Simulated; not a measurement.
# I6NaMnCs2, r2SCAN +U: a self-consistent calculation at fixed positions

Program: an electronic-structure code (development build), plane waves with its own PAW datasets. The cell is a known structure type with other elements put in, at an estimated volume. It was generated, and needn't be a real material.

## Input

Lengths are in Å, energies in eV and positions fractional. Keys for the starting density, mixing and convergence are left out.

```yaml
crystal:
  lattice:
    - [0.0, 5.531236, 5.531236]
    - [5.531236, 0.0, 5.531236]
    - [5.531236, 5.531236, 0.0]
  atoms:
    - { symbol: I, position: [0.785, 0.215, 0.215] }
    - { symbol: I, position: [0.215, 0.785, 0.215] }
    - { symbol: I, position: [0.215, 0.785, 0.785] }
    - { symbol: I, position: [0.785, 0.215, 0.785] }
    - { symbol: I, position: [0.215, 0.215, 0.785] }
    - { symbol: I, position: [0.785, 0.785, 0.215] }
    - { symbol: Na, position: [0.5, 0.5, 0.5] }
    - { symbol: Mn, position: [0.0, 0.0, 0.0] }
    - { symbol: Cs, position: [0.25, 0.25, 0.25] }
    - { symbol: Cs, position: [0.75, 0.75, 0.75] }
kpoints:
  mp_grid: { grid: [3, 3, 3], shift: [0.0, 0.0, 0.0] }
magnetization:
  spin_polarized: false
scf:
  occupations: { method: gaussian, width: 0.0108 }
  lower_state_search: "off"
hamiltonian:
  pseudopotentials: { kind: paw }
  xc: r2scan
  hubbard:
    projectors: all-electron-ortho-atomic
    sites: [{ species: Mn, l: d, u_eff: 4.91 }]
basis:
  ecutwfc: 500
```

## Result

- Free energy: -61933.7043 eV per cell, -6193.3704 eV per atom (its zero depends on the PAW datasets)
- Energy extrapolated to zero smearing: -61933.7021 eV per cell
- Valence electrons: 144
- k-points at the start of the run: 4
- Spin: not polarised

Electrons near each atom are the smooth valence density's integral over a sphere (radii in Å: I 1.40, Na 1.40, Mn 1.40, Cs 1.40). The spheres may overlap, only waves up to 11 Å⁻¹ are summed, and the values aren't ionic charges.

| Atom | Electrons |
|---|---|
| I 1 | 15.27 |
| I 2 | 15.27 |
| I 3 | 15.27 |
| I 4 | 15.27 |
| I 5 | 15.27 |
| I 6 | 15.27 |
| Na 7 | 8.19 |
| Mn 8 | 15.73 |
| Cs 9 | 6.69 |
| Cs 10 | 6.69 |

Eigenvalues of the Hubbard occupation matrices (for one spin):

- Mn 8 3d: 0.29 0.29 0.84 0.84 0.84

Long-wave Fourier components of the smooth valence density, as its integral over the cell times exp(-iG·r), in electrons:

| h k l | d, Å | Re | Im |
|---|---|---|---|
| 0 0 1 | 6.387 | 25.1 | 0.00 |
| 0 1 0 | 6.387 | 25.1 | 0.00 |
| 1 0 0 | 6.387 | 25.1 | 0.00 |
| 1 1 1 | 6.387 | 25.1 | 0.00 |
| 0 1 1 | 5.531 | 40.1 | 0.00 |
| 1 0 1 | 5.531 | 40.1 | 0.00 |
| 1 1 0 | 5.531 | 40.1 | 0.00 |
| 0 1 -1 | 3.911 | 8.26 | 0.00 |
| 1 0 -1 | 3.911 | 8.26 | 0.00 |
| 1 1 2 | 3.911 | 8.26 | 0.00 |
| 1 2 1 | 3.911 | 8.26 | 0.00 |
| 1 -1 0 | 3.911 | 8.26 | 0.00 |
| 2 1 1 | 3.911 | 8.26 | 0.00 |
| 0 1 2 | 3.336 | 0.43 | 0.00 |

A later search on this cell and these settings reached a state 130 meV per atom lower, so the state above isn't the ground state.
